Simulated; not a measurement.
# Gd2K2S4, PBE: a self-consistent calculation at fixed positions

Program: an electronic-structure code (development build), plane waves with its own PAW datasets. The cell is a known structure type with other elements put in, at an estimated volume. It was generated, and needn't be a real material.

## Input

Lengths are in Å, energies in eV and positions fractional. Keys for the starting density, mixing and convergence are left out.

```yaml
crystal:
  lattice:
    - [2.02372645, 3.50519789, 0.0]
    - [-4.04745289, 4.67359686, 7.18383531]
    - [2.02372645, 1.16839896, 7.18383531]
  atoms:
    - { symbol: Gd, position: [0.25, 0.25, 0.25], spin: 7.0 }
    - { symbol: Gd, position: [0.75, 0.75, 0.75], spin: -7.0 }
    - { symbol: K, position: [0.0, 0.0, 0.0] }
    - { symbol: K, position: [0.5, 0.5, 0.5] }
    - { symbol: S, position: [0.14696, 0.61768, 0.0884] }
    - { symbol: S, position: [0.64696, 0.11768, 0.5884] }
    - { symbol: S, position: [0.35304, 0.88232, 0.4116] }
    - { symbol: S, position: [0.85304, 0.38232, 0.9116] }
kpoints:
  mp_grid: { grid: [5, 3, 4], shift: [0.5, 0.0, 0.5] }
magnetization:
  spin_polarized: true
scf:
  occupations: { method: cold, width: 0.1382 }
hamiltonian:
  pseudopotentials: { kind: paw }
  xc: pbe
basis:
  ecutwfc: 420
```

## Result

- Free energy: -25363.3826 eV per cell, -3170.4228 eV per atom (its zero depends on the PAW datasets)
- Energy extrapolated to zero smearing: -25363.3826 eV per cell
- Valence electrons: 78
- k-points at the start of the run: 30
- Spin: collinear
- Total spin moment of the cell: about 0.0 μB

Electrons near each atom are the smooth valence density's integral over a sphere (radii in Å: Gd 1.40, K 1.40, S 1.32). The spheres may overlap, only waves up to 11 Å⁻¹ are summed, and the values aren't ionic charges. The spin moments are the program's own, from other spheres that don't overlap.

| Atom | Electrons | Spin moment, μB |
|---|---|---|
| Gd 1 | 15.69 | 6.89 |
| Gd 2 | 15.69 | -6.89 |
| K 3 | 7.87 | 0.00 |
| K 4 | 7.87 | 0.00 |
| S 5 | 5.41 | 0.00 |
| S 6 | 5.41 | 0.00 |
| S 7 | 5.41 | 0.00 |
| S 8 | 5.41 | 0.00 |

Long-wave Fourier components of the smooth valence density, as its integral over the cell times exp(-iG·r), in electrons:

| h k l | d, Å | Re | Im |
|---|---|---|---|
| 0 1 1 | 7.184 | -21.9 | 0.00 |
| 0 2 2 | 3.592 | 23.5 | 0.00 |
| 1 0 1 | 3.460 | -10.5 | 0.00 |
| 1 1 0 | 3.460 | -10.5 | 0.00 |
| 0 2 0 | 3.460 | -10.5 | 0.00 |
| 1 -1 0 | 3.333 | 21.1 | 0.00 |
| 1 2 1 | 3.333 | 21.1 | 0.00 |
| 0 1 -1 | 3.333 | 21.1 | 0.00 |
| 1 0 -1 | 2.938 | 40.1 | 0.00 |
| 1 1 2 | 2.938 | 40.1 | 0.00 |
| 0 3 1 | 2.938 | 40.1 | 0.00 |
| 1 -2 -1 | 2.720 | -5.90 | 0.00 |
| 1 3 2 | 2.720 | -5.90 | 0.00 |
| 0 0 2 | 2.720 | -5.90 | 0.00 |

This state isn't known to be the ground state.
